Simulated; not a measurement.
# SnOYb3, r2SCANh: a self-consistent calculation at fixed positions

Program: an electronic-structure code (development build), plane waves with its own PAW datasets. The cell matches entry 1535981 of the Crystallography Open Database, at 1.003 times its volume per atom.

## Input

Lengths are in Å, energies in eV and positions fractional. Keys for the starting density, mixing and convergence are left out.

```yaml
crystal:
  lattice:
    - [4.841486, 0.0, 0.0]
    - [0.0, 4.841486, 0.0]
    - [0.0, 0.0, 4.841486]
  atoms:
    - { symbol: Sn, position: [0.0, 0.0, 0.0], spin: 0.0 }
    - { symbol: O, position: [0.5, 0.5, 0.5], spin: 0.0 }
    - { symbol: Yb, position: [0.0, 0.5, 0.5], spin: 1.0 }
    - { symbol: Yb, position: [0.5, 0.0, 0.5], spin: 1.0 }
    - { symbol: Yb, position: [0.5, 0.5, 0.0], spin: 1.0 }
kpoints:
  mp_grid: { grid: [2, 2, 2], shift: [0, 0, 0] }
magnetization:
  spin_polarized: true
scf:
  occupations: { method: fermi_dirac }
hamiltonian:
  pseudopotentials: { kind: paw }
  xc: r2scanh
basis:
  ecutwfc: 500
```

## Result

The hybrid ran on the mesh above. Its free energy and density were then corrected to a 4×4×4 mesh, by adding the change that an r2SCAN run showed between the two meshes.

- Free energy: -48024.0132 eV per cell, -9604.8026 eV per atom (its zero depends on the PAW datasets)
- Valence electrons: 92
- k-points at the start of the run: 4
- Spin: collinear
- Total spin moment of the cell: about 0.1 μB

Electrons near each atom are the smooth valence density's integral over a sphere (radii in Å: Sn 1.40, O 0.95, Yb 1.40). The spheres may overlap, only waves up to 11 Å⁻¹ are summed, and the values aren't ionic charges. The spin moments are the program's own, from other spheres that don't overlap.

| Atom | Electrons | Spin moment, μB |
|---|---|---|
| Sn 1 | 12.34 | 0.06 |
| O 2 | 5.71 | 0.01 |
| Yb 3 | 22.13 | 0.02 |
| Yb 4 | 22.13 | 0.02 |
| Yb 5 | 22.13 | 0.02 |

Long-wave Fourier components of the smooth valence density, as its integral over the cell times exp(-iG·r), in electrons:

| h k l | d, Å | Re | Im |
|---|---|---|---|
| 0 0 1 | 4.841 | -14.4 | 0.00 |
| 0 1 0 | 4.841 | -14.4 | 0.00 |
| 1 0 0 | 4.841 | -14.4 | 0.00 |
| 0 1 1 | 3.423 | -3.73 | 0.00 |
| 0 1 -1 | 3.423 | -3.73 | 0.00 |
| 1 0 1 | 3.423 | -3.73 | 0.00 |
| 1 0 -1 | 3.423 | -3.73 | 0.00 |
| 1 1 0 | 3.423 | -3.73 | 0.00 |
| 1 -1 0 | 3.423 | -3.73 | 0.00 |
| 1 1 1 | 2.795 | 50.7 | 0.00 |
| 1 1 -1 | 2.795 | 50.7 | 0.00 |
| 1 -1 1 | 2.795 | 50.7 | 0.00 |
| 1 -1 -1 | 2.795 | 50.7 | 0.00 |
| 0 0 2 | 2.421 | 53.4 | 0.00 |

This state isn't known to be the ground state.
